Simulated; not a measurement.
# SH, PBE: a self-consistent calculation at fixed positions

Program: an electronic-structure code (development build), plane waves with its own PAW datasets. The system is an isolated atom, molecule or cluster in a periodic box.

## Input

Lengths are in Å, energies in eV and positions fractional. Keys for the starting density, mixing and convergence are left out.

```yaml
crystal:
  lattice:
    - [10.003559, 0.0, 0.0]
    - [0.0, 9.397947, 0.0]
    - [0.0, 0.0, 10.787305]
  atoms:
    - { symbol: S, position: [0.486545849, 0.496932529, 0.561794531], spin: 1.0 }
    - { symbol: H, position: [0.513454151, 0.503067471, 0.438205469], spin: 0.0 }
kpoints:
  mp_grid: { grid: [1, 1, 1], shift: [0.0, 0.0, 0.0] }
magnetization:
  spin_polarized: true
scf:
  occupations: { method: fermi_dirac }
hamiltonian:
  pseudopotentials: { kind: paw }
  xc: pbe
basis:
  ecutwfc: 420
```

## Result

- Free energy: -916.4499 eV per cell, -458.2249 eV per atom (its zero depends on the PAW datasets)
- Energy extrapolated to zero smearing: -916.3807 eV per cell
- Valence electrons: 7
- k-points at the start of the run: 1
- Spin: collinear
- Total spin moment of the cell: about 1.0 μB

Electrons near each atom are the smooth valence density's integral over a sphere (radii in Å: S 1.32, H 0.66). The spheres may overlap, only waves up to 11 Å⁻¹ are summed, and the values aren't ionic charges. The spin moments are the program's own, from other spheres that don't overlap.

| Atom | Electrons | Spin moment, μB |
|---|---|---|
| S 1 | 5.15 | 0.13 |
| H 2 | 0.74 | -0.01 |

Long-wave Fourier components of the smooth valence density, as its integral over the cell times exp(-iG·r), in electrons:

| h k l | d, Å | Re | Im |
|---|---|---|---|
| 0 0 1 | 10.787 | -6.10 | 1.84 |
| 1 0 0 | 10.004 | -6.44 | -0.40 |
| 0 1 0 | 9.398 | -6.41 | -0.09 |
| 1 0 1 | 7.335 | 5.80 | -1.32 |
| 1 0 -1 | 7.335 | 5.44 | 2.02 |
| 0 1 1 | 7.086 | 5.63 | -1.58 |
| 0 1 -1 | 7.086 | 5.54 | 1.74 |
| 1 1 0 | 6.849 | 5.90 | 0.45 |
| 1 -1 0 | 6.849 | 5.92 | 0.28 |
| 1 1 1 | 5.782 | -5.35 | 1.12 |
| 1 1 -1 | 5.782 | -4.95 | -1.90 |
| 1 -1 1 | 5.782 | -5.29 | 1.27 |
| 1 -1 -1 | 5.782 | -5.04 | -1.76 |
| 0 0 2 | 5.394 | 3.93 | -2.74 |

This state isn't known to be the ground state.
